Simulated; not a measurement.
# Cu4Na4Te4, a composed functional: a self-consistent calculation at fixed positions

Program: an electronic-structure code (development build), plane waves with its own PAW datasets. The cell is a slab in vacuum. It was generated, and needn't be a real material.

## Input

Lengths are in Å, energies in eV and positions fractional. Keys for the starting density, mixing and convergence are left out.

```yaml
crystal:
  lattice:
    - [4.642131, 0.0, 0.0]
    - [-0.186478, 6.802928, 0.0]
    - [0.0, 0.0, 23.78881398]
  atoms:
    - { symbol: Cu, position: [0.26688, 0.494323, 0.37044557], spin: 1.0 }
    - { symbol: Cu, position: [0.327197, 0.510191, 0.53963248], spin: 1.0 }
    - { symbol: Cu, position: [0.795182, 0.50604, 0.45206287], spin: 1.0 }
    - { symbol: Cu, position: [0.951448, 0.501638, 0.63552778], spin: 1.0 }
    - { symbol: Na, position: [0.358418, 0.179405, 0.45281006] }
    - { symbol: Na, position: [0.376499, 0.196803, 0.63026307] }
    - { symbol: Na, position: [0.76659, 0.873936, 0.35971569] }
    - { symbol: Na, position: [0.872295, 0.861185, 0.54239766] }
    - { symbol: Te, position: [0.346236, 0.732286, 0.45485819] }
    - { symbol: Te, position: [0.398591, 0.736848, 0.64268921] }
    - { symbol: Te, position: [0.770547, 0.267453, 0.35731079] }
    - { symbol: Te, position: [0.87403, 0.278705, 0.55107941] }
kpoints:
  mp_grid: { grid: [4, 3, 1], shift: [0.0, 0.5, 0.0] }
magnetization:
  spin_polarized: true
scf:
  occupations: { method: fermi_dirac }
hamiltonian:
  pseudopotentials: { kind: paw }
  xc:
    exchange: { pbe: { weight: 1.0, kappa: 1.235, mu: 0.1428 } }
    correlation: { pbe: { weight: 1.0, beta: 0.0882 } }
efield:
  axis: 3
  dipole_correction: true
basis:
  ecutwfc: 420
```

## Result

- Free energy: -59884.9940 eV per cell, -4990.4162 eV per atom (its zero depends on the PAW datasets)
- Energy extrapolated to zero smearing: -59884.9919 eV per cell
- Valence electrons: 176
- k-points at the start of the run: 7
- Spin: collinear, with every site's spin moment under 0.01 μB

Electrons near each atom are the smooth valence density's integral over a sphere (radii in Å: Cu 1.40, Na 1.40, Te 1.40). The spheres may overlap, only waves up to 11 Å⁻¹ are summed, and the values aren't ionic charges.

| Atom | Electrons |
|---|---|
| Cu 1 | 18.26 |
| Cu 2 | 18.40 |
| Cu 3 | 18.30 |
| Cu 4 | 18.32 |
| Na 5 | 8.28 |
| Na 6 | 8.24 |
| Na 7 | 8.28 |
| Na 8 | 8.28 |
| Te 9 | 14.23 |
| Te 10 | 14.08 |
| Te 11 | 14.12 |
| Te 12 | 14.22 |

Long-wave Fourier components of the smooth valence density, as its integral over the cell times exp(-iG·r), in electrons:

| h k l | d, Å | Re | Im |
|---|---|---|---|
| 0 0 1 | 23.789 | -141 | -0.51 |
| 0 0 2 | 11.894 | 59.2 | 1.13 |
| 0 0 3 | 7.930 | 15.5 | -1.75 |
| 0 1 0 | 6.803 | -61.2 | -1.53 |
| 0 1 1 | 6.541 | 41.6 | -0.83 |
| 0 1 -1 | 6.541 | 58.3 | 2.56 |
| 0 0 4 | 5.947 | -42.4 | 1.98 |
| 0 1 2 | 5.905 | -16.6 | 1.73 |
| 0 1 -2 | 5.905 | -29.5 | 0.12 |
| 0 1 3 | 5.163 | 2.85 | -0.60 |
| 0 1 -3 | 5.163 | -8.99 | -5.94 |
| 0 0 5 | 4.758 | 19.9 | -1.45 |
| 1 0 0 | 4.640 | 0.16 | -4.99 |
| 1 0 1 | 4.554 | 9.13 | 8.53 |

This state isn't known to be the ground state.
